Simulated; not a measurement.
# Cd2Cl2O2H2, Hartree-Fock: a self-consistent calculation at fixed positions

Program: an electronic-structure code (development build), plane waves with its own PAW datasets. The cell is strained, with displaced atoms. It was generated, and needn't be a real material.

## Input

Lengths are in Å, energies in eV and positions fractional. Keys for the starting density, mixing and convergence are left out.

```yaml
crystal:
  lattice:
    - [1.931289, 3.32053, 0.006172]
    - [-1.845705, 3.271118, 0.016618]
    - [-0.02931, 0.036921, 10.444483]
  atoms:
    - { symbol: Cd, position: [0.339517, 0.334966, 0.000776] }
    - { symbol: Cd, position: [0.67963, 0.65372, 0.499999] }
    - { symbol: Cl, position: [0.329863, 0.340779, 0.342633] }
    - { symbol: Cl, position: [0.66243, 0.673164, 0.834834] }
    - { symbol: O, position: [0.001748, 0.99165, 0.101081] }
    - { symbol: O, position: [0.001988, 0.984918, 0.597147] }
    - { symbol: H, position: [0.006124, 0.999752, 0.998754] }
    - { symbol: H, position: [0.005994, 0.992583, 0.496202] }
kpoints:
  mp_grid: { grid: [4, 4, 1], shift: [0, 0, 0] }
magnetization:
  spin_polarized: false
scf:
  occupations: { method: gaussian, width: 0.1136 }
hamiltonian:
  pseudopotentials: { kind: paw }
  xc: hf
basis:
  ecutwfc: 420
```

## Result

The hybrid ran on the mesh above. Its free energy and density were then corrected to a 5×6×2 mesh, by adding the change that a PBE run showed between the two meshes.

- Free energy: -19675.2453 eV per cell, -2459.4057 eV per atom (its zero depends on the PAW datasets)
- Valence electrons: 68
- k-points at the start of the run: 10
- Spin: not polarised

Electrons near each atom are the smooth valence density's integral over a sphere (radii in Å: Cd 1.40, Cl 1.28, O 0.95, H 0.66). The spheres may overlap, only waves up to 11 Å⁻¹ are summed, and the values aren't ionic charges.

| Atom | Electrons |
|---|---|
| Cd 1 | 18.39 |
| Cd 2 | 18.42 |
| Cl 3 | 6.28 |
| Cl 4 | 6.25 |
| O 5 | 5.75 |
| O 6 | 5.78 |
| H 7 | 0.91 |
| H 8 | 0.94 |

Long-wave Fourier components of the smooth valence density, as its integral over the cell times exp(-iG·r), in electrons:

| h k l | d, Å | Re | Im |
|---|---|---|---|
| 0 0 1 | 10.444 | -0.37 | -0.05 |
| 0 0 2 | 5.222 | 34.0 | -0.64 |
| 0 0 3 | 3.481 | -0.44 | -0.74 |
| 1 0 0 | 3.314 | -6.91 | 0.57 |
| 1 1 0 | 3.295 | -6.78 | 0.99 |
| 0 1 0 | 3.240 | -8.45 | 0.36 |
| 1 0 -1 | 3.160 | 4.02 | -20.5 |
| 1 0 1 | 3.157 | -7.10 | -21.0 |
| 1 1 1 | 3.149 | 6.01 | 20.4 |
| 1 1 -1 | 3.136 | -4.89 | 20.8 |
| 0 1 1 | 3.102 | -4.54 | -19.7 |
| 0 1 -1 | 3.087 | 6.49 | -19.9 |
| 1 0 -2 | 2.800 | -7.16 | 11.5 |
| 1 0 2 | 2.796 | -7.20 | -10.6 |

This state isn't known to be the ground state.
